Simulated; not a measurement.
# Se4Mn2, a composed functional: a self-consistent calculation at fixed positions

Program: an electronic-structure code (development build), plane waves with its own PAW datasets. The cell is a known structure type with other elements put in, then strained and with its atoms displaced. It was generated, and needn't be a real material.

## Input

Lengths are in Å, energies in eV and positions fractional. Keys for the starting density, mixing and convergence are left out.

```yaml
crystal:
  lattice:
    - [3.866227, -0.000846, -0.003619]
    - [-0.000846, 3.844055, -0.015271]
    - [-0.007394, -0.031201, 7.860223]
  atoms:
    - { symbol: Se, position: [0.990383, 0.075459, 0.012786] }
    - { symbol: Se, position: [0.520388, 0.514271, 0.011898] }
    - { symbol: Se, position: [0.468661, 0.032834, 0.641434] }
    - { symbol: Se, position: [0.078504, 0.519948, 0.362186] }
    - { symbol: Mn, position: [0.549411, 0.947842, 0.240628], spin: 4.5 }
    - { symbol: Mn, position: [0.00459, 0.486594, 0.697313], spin: 4.5 }
kpoints:
  mp_grid: { grid: [3, 3, 1], shift: [0, 0, 0] }
magnetization:
  spin_polarized: true
scf:
  occupations: { method: fermi_dirac }
hamiltonian:
  pseudopotentials: { kind: paw }
  xc: { exchange: pbe, correlation: pbe, exx: { coeff: 0.267 } }
basis:
  ecutwfc: 420
```

## Result

The hybrid ran on the mesh above. Its free energy and density were then corrected to a 5×5×3 mesh, by adding the change that a PBE run showed between the two meshes.

- Free energy: -29679.5623 eV per cell, -4946.5937 eV per atom (its zero depends on the PAW datasets)
- Valence electrons: 94
- k-points at the start of the run: 5
- Spin: collinear
- Total spin moment of the cell: about 8.5 μB

Electrons near each atom are the smooth valence density's integral over a sphere (radii in Å: Se 1.40, Mn 1.40). The spheres may overlap, only waves up to 11 Å⁻¹ are summed, and the values aren't ionic charges. The spin moments are the program's own, from other spheres that don't overlap.

| Atom | Electrons | Spin moment, μB |
|---|---|---|
| Se 1 | 15.09 | -0.10 |
| Se 2 | 15.12 | -0.08 |
| Se 3 | 15.03 | -0.23 |
| Se 4 | 15.01 | -0.27 |
| Mn 5 | 14.03 | 4.19 |
| Mn 6 | 13.81 | 4.40 |

Long-wave Fourier components of the smooth valence density, as its integral over the cell times exp(-iG·r), in electrons:

| h k l | d, Å | Re | Im |
|---|---|---|---|
| 0 0 1 | 7.860 | 6.85 | -2.84 |
| 0 0 2 | 3.930 | -0.84 | -12.4 |
| 1 0 0 | 3.866 | -0.69 | -2.81 |
| 0 1 0 | 3.844 | -2.03 | -2.73 |
| 1 0 -1 | 3.472 | -5.04 | 3.67 |
| 1 0 1 | 3.467 | -2.20 | 11.6 |
| 0 1 -1 | 3.464 | -3.88 | -0.29 |
| 0 1 1 | 3.442 | 10.5 | -6.06 |
| 0 1 -2 | 2.759 | 1.03 | 9.02 |
| 1 0 -2 | 2.759 | -1.09 | -13.4 |
| 1 0 2 | 2.753 | 5.55 | 14.2 |
| 0 1 2 | 2.737 | -7.11 | -20.9 |
| 1 -1 0 | 2.727 | -17.2 | 11.4 |
| 1 1 0 | 2.725 | -18.5 | -1.05 |

This state isn't known to be the ground state.
